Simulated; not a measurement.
# LuS2Na, a composed functional: a self-consistent calculation at fixed positions

Program: an electronic-structure code (development build), plane waves with its own PAW datasets. The cell is strained, with displaced atoms. It was generated, and needn't be a real material.

## Input

Lengths are in Å, energies in eV and positions fractional. Keys for the starting density, mixing and convergence are left out.

```yaml
crystal:
  lattice:
    - [1.935531, 3.497026, 0.065653]
    - [-1.975363, 3.520023, 0.040171]
    - [0.056335, -2.235773, 6.679612]
  atoms:
    - { symbol: Lu, position: [0.007048, 0.967425, 0.98399] }
    - { symbol: S, position: [0.212721, 0.293466, 0.770891] }
    - { symbol: S, position: [0.702246, 0.713636, 0.248292] }
    - { symbol: Na, position: [0.610355, 0.467349, 0.481183] }
kpoints:
  mp_grid: { grid: [5, 5, 3], shift: [0.5, 0.0, 0.0] }
magnetization:
  spin_polarized: false
scf:
  occupations: { method: fermi_dirac }
  lower_state_search: "off"
hamiltonian:
  pseudopotentials: { kind: paw }
  xc: { exchange: rpbe, correlation: pbe }
basis:
  ecutwfc: 420
```

## Result

- Free energy: -18051.3458 eV per cell, -4512.8364 eV per atom (its zero depends on the PAW datasets)
- Energy extrapolated to zero smearing: -18051.3458 eV per cell
- Valence electrons: 46
- k-points at the start of the run: 38
- Spin: not polarised

Electrons near each atom are the smooth valence density's integral over a sphere (radii in Å: Lu 1.40, S 1.32, Na 1.40). The spheres may overlap, only waves up to 11 Å⁻¹ are summed, and the values aren't ionic charges.

| Atom | Electrons |
|---|---|
| Lu 1 | 22.75 |
| S 2 | 5.45 |
| S 3 | 5.38 |
| Na 4 | 8.43 |

Long-wave Fourier components of the smooth valence density, as its integral over the cell times exp(-iG·r), in electrons:

| h k l | d, Å | Re | Im |
|---|---|---|---|
| 0 0 1 | 6.712 | 15.1 | 1.19 |
| 1 1 -1 | 3.437 | 14.0 | 5.53 |
| 0 1 0 | 3.386 | 9.39 | 2.33 |
| 1 0 0 | 3.366 | 12.6 | 3.58 |
| 0 0 2 | 3.356 | 18.2 | 6.06 |
| 1 1 0 | 3.344 | 18.1 | -1.88 |
| 0 1 -1 | 3.246 | 18.6 | 2.24 |
| 1 0 -1 | 3.195 | 16.6 | -9.51 |
| 1 0 1 | 2.852 | 26.9 | -1.58 |
| 0 1 1 | 2.841 | 26.6 | 6.66 |
| 1 1 -2 | 2.837 | 26.0 | -3.24 |
| 1 1 1 | 2.686 | 8.04 | 6.14 |
| 0 1 -2 | 2.608 | 9.89 | 0.31 |
| 1 0 -2 | 2.564 | 10.9 | 1.01 |

This state isn't known to be the ground state.
